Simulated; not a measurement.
# Ru2F6Ni, PBE: a self-consistent calculation at fixed positions

Program: an electronic-structure code (development build), plane waves with its own PAW datasets. The cell is a crystal's, with a point defect. It was generated, and needn't be a real material.

## Input

Lengths are in Å, energies in eV and positions fractional. Keys for the starting density, mixing and convergence are left out.

```yaml
crystal:
  lattice:
    - [0.004345, -2.884961, 4.185705]
    - [2.309912, -1.637274, -4.16215]
    - [3.280012, 1.690108, 4.203851]
  atoms:
    - { symbol: Ru, position: [0.998009, 0.992546, 0.983171] }
    - { symbol: Ru, position: [0.498324, 0.490518, 0.495184] }
    - { symbol: F, position: [0.409396, 0.912664, 0.744582] }
    - { symbol: F, position: [0.112799, 0.247325, 0.742017] }
    - { symbol: F, position: [0.730581, 0.598638, 0.762843] }
    - { symbol: F, position: [0.592017, 0.090284, 0.255184] }
    - { symbol: F, position: [0.892602, 0.746198, 0.252543] }
    - { symbol: F, position: [0.255023, 0.41637, 0.252775] }
    - { symbol: Ni, position: [0.741041, 0.139928, 0.554579] }
kpoints:
  mp_grid: { grid: [4, 4, 4], shift: [0.5, 0.5, 0.5] }
magnetization:
  spin_polarized: false
scf:
  occupations: { method: fermi_dirac }
  lower_state_search: "off"
hamiltonian:
  pseudopotentials: { kind: paw }
  xc: pbe
basis:
  ecutwfc: 420
```

## Result

- Free energy: -22439.3114 eV per cell, -2493.2568 eV per atom (its zero depends on the PAW datasets)
- Energy extrapolated to zero smearing: -22439.1409 eV per cell
- Valence electrons: 92
- k-points at the start of the run: 32
- Spin: not polarised

Electrons near each atom are the smooth valence density's integral over a sphere (radii in Å: Ru 1.40, F 0.96, Ni 1.38). The spheres may overlap, only waves up to 11 Å⁻¹ are summed, and the values aren't ionic charges.

| Atom | Electrons |
|---|---|
| Ru 1 | 15.28 |
| Ru 2 | 15.41 |
| F 3 | 6.85 |
| F 4 | 6.76 |
| F 5 | 6.76 |
| F 6 | 6.74 |
| F 7 | 6.73 |
| F 8 | 6.70 |
| Ni 9 | 18.20 |

Long-wave Fourier components of the smooth valence density, as its integral over the cell times exp(-iG·r), in electrons:

| h k l | d, Å | Re | Im |
|---|---|---|---|
| 0 0 1 | 4.780 | -15.4 | 6.12 |
| 1 0 0 | 4.226 | -2.62 | 15.1 |
| 1 -1 1 | 4.182 | 9.37 | -10.9 |
| 0 1 0 | 4.178 | 9.74 | -11.5 |
| 1 0 1 | 3.750 | 20.4 | -12.4 |
| 1 -1 0 | 3.738 | 13.4 | 8.16 |
| 0 1 -1 | 3.738 | 9.88 | 7.13 |
| 1 0 -1 | 2.790 | 21.1 | -11.9 |
| 1 -1 2 | 2.770 | 13.0 | 14.4 |
| 0 1 1 | 2.768 | 11.9 | 15.4 |
| 2 -1 1 | 2.542 | 12.1 | 7.68 |
| 1 1 0 | 2.540 | 10.3 | 9.63 |
| 1 -2 1 | 2.517 | 14.2 | -1.81 |
| 0 1 -2 | 2.401 | 12.3 | -3.07 |

This state isn't known to be the ground state.
